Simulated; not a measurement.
# Sr2Zn4, a composed functional: a self-consistent calculation at fixed positions

Program: an electronic-structure code (development build), plane waves with its own PAW datasets. The cell is strained, with displaced atoms. It was generated, and needn't be a real material.

## Input

Lengths are in Å, energies in eV and positions fractional. Keys for the starting density, mixing and convergence are left out.

```yaml
crystal:
  lattice:
    - [-2.361051, 3.91473, 3.92024]
    - [4.726169, 0.019504, -0.016955]
    - [2.392863, 3.83792, -3.824233]
  atoms:
    - { symbol: Sr, position: [0.281274, 0.030769, 0.203306] }
    - { symbol: Sr, position: [0.622575, 0.88338, 0.770451] }
    - { symbol: Zn, position: [0.217858, 0.303588, 0.569207] }
    - { symbol: Zn, position: [0.881664, 0.322135, 0.213889] }
    - { symbol: Zn, position: [0.751795, 0.678671, 0.359823] }
    - { symbol: Zn, position: [0.131977, 0.729829, 0.753092] }
kpoints:
  mp_grid: { grid: [3, 5, 4], shift: [0.0, 0.0, 0.0] }
magnetization:
  spin_polarized: false
scf:
  occupations: { method: fermi_dirac }
  lower_state_search: "off"
hamiltonian:
  pseudopotentials: { kind: paw }
  xc: { exchange: r2scan, correlation: pbe }
basis:
  ecutwfc: 500
```

## Result

- Free energy: -20410.0152 eV per cell, -3401.6692 eV per atom (its zero depends on the PAW datasets)
- Energy extrapolated to zero smearing: -20409.9723 eV per cell
- Valence electrons: 68
- k-points at the start of the run: 31
- Spin: not polarised

Electrons near each atom are the smooth valence density's integral over a sphere (radii in Å: Sr 1.40, Zn 1.40). The spheres may overlap, only waves up to 11 Å⁻¹ are summed, and the values aren't ionic charges.

| Atom | Electrons |
|---|---|
| Sr 1 | 8.09 |
| Sr 2 | 8.05 |
| Zn 3 | 11.28 |
| Zn 4 | 11.26 |
| Zn 5 | 11.21 |
| Zn 6 | 11.30 |

Long-wave Fourier components of the smooth valence density, as its integral over the cell times exp(-iG·r), in electrons:

| h k l | d, Å | Re | Im |
|---|---|---|---|
| 1 0 0 | 5.541 | 10.5 | -2.64 |
| 0 0 1 | 5.405 | -10.7 | -3.23 |
| 0 1 1 | 4.050 | -5.81 | 4.74 |
| 1 -1 -1 | 4.045 | -7.08 | 0.63 |
| 1 -1 0 | 4.020 | -0.42 | -1.38 |
| 0 1 0 | 4.018 | -2.33 | 3.41 |
| 1 0 1 | 3.875 | 14.2 | -0.20 |
| 1 0 -1 | 3.863 | -16.0 | 5.44 |
| 1 1 1 | 2.818 | -9.26 | 1.09 |
| 2 -1 -1 | 2.812 | -18.2 | -0.11 |
| 2 -1 0 | 2.807 | -13.2 | -2.30 |
| 1 1 0 | 2.805 | -13.6 | -7.66 |
| 0 1 2 | 2.790 | -21.0 | -11.2 |
| 1 -1 -2 | 2.786 | 12.0 | -0.02 |

This state isn't known to be the ground state.
